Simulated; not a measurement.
# O6BaMo2Co, PBE: a self-consistent calculation at fixed positions

Program: an electronic-structure code (development build), plane waves with its own PAW datasets. The cell is a crystal's, with a point defect. It was generated, and needn't be a real material.

## Input

Lengths are in Å, energies in eV and positions fractional. Keys for the starting density, mixing and convergence are left out.

```yaml
crystal:
  lattice:
    - [-0.076841, 3.733606, 3.711692]
    - [3.791917, -0.041345, 3.676196]
    - [3.797614, 3.703807, -0.047042]
  atoms:
    - { symbol: O, position: [0.766367, 0.255866, 0.240131] }
    - { symbol: O, position: [0.263647, 0.742037, 0.265025] }
    - { symbol: O, position: [0.265102, 0.741938, 0.726547] }
    - { symbol: O, position: [0.750674, 0.256841, 0.731842] }
    - { symbol: O, position: [0.243664, 0.282361, 0.738395] }
    - { symbol: O, position: [0.740737, 0.757614, 0.259054] }
    - { symbol: Ba, position: [0.249668, 0.239058, 0.252088] }
    - { symbol: Mo, position: [0.778309, 0.711787, 0.737637] }
    - { symbol: Mo, position: [0.505299, 0.521558, 0.486172] }
    - { symbol: Co, position: [0.989207, 0.991996, 0.002716] }
kpoints:
  mp_grid: { grid: [4, 4, 4], shift: [0.0, 0.0, 0.5] }
magnetization:
  spin_polarized: false
scf:
  occupations: { method: fermi_dirac, width: 0.0577 }
  lower_state_search: "off"
hamiltonian:
  pseudopotentials: { kind: paw }
  xc: pbe
total_charge: 1
basis:
  ecutwfc: 420
```

## Result

- Free energy: -24402.8234 eV per cell, -2440.2823 eV per atom (its zero depends on the PAW datasets)
- Energy extrapolated to zero smearing: -24402.7776 eV per cell
- Valence electrons: 90
- k-points at the start of the run: 32
- Spin: not polarised

Electrons near each atom are the smooth valence density's integral over a sphere (radii in Å: O 0.95, Ba 1.40, Mo 1.40, Co 1.39). The spheres may overlap, only waves up to 11 Å⁻¹ are summed, and the values aren't ionic charges.

| Atom | Electrons |
|---|---|
| O 1 | 5.70 |
| O 2 | 5.84 |
| O 3 | 5.80 |
| O 4 | 5.76 |
| O 5 | 5.73 |
| O 6 | 5.88 |
| Ba 7 | 7.57 |
| Mo 8 | 11.98 |
| Mo 9 | 15.17 |
| Co 10 | 17.61 |

Long-wave Fourier components of the smooth valence density, as its integral over the cell times exp(-iG·r), in electrons:

| h k l | d, Å | Re | Im |
|---|---|---|---|
| 1 0 0 | 4.398 | 5.62 | 5.37 |
| 0 0 1 | 4.353 | 1.29 | 3.03 |
| 0 1 0 | 4.344 | 0.60 | 6.06 |
| 1 1 1 | 4.281 | 3.19 | -1.87 |
| 0 1 1 | 3.832 | 19.1 | -5.40 |
| 1 0 1 | 3.739 | 18.7 | 3.16 |
| 1 1 0 | 3.717 | 18.4 | -1.42 |
| 1 -1 0 | 2.702 | 19.2 | 0.64 |
| 1 0 -1 | 2.698 | 19.6 | -0.61 |
| 1 1 2 | 2.651 | 19.4 | 1.30 |
| 0 1 -1 | 2.640 | 19.2 | 0.97 |
| 1 2 1 | 2.639 | 18.7 | 4.32 |
| 2 1 1 | 2.631 | 19.0 | 1.18 |
| 1 -1 -1 | 2.325 | 3.28 | -3.03 |

This state isn't known to be the ground state.
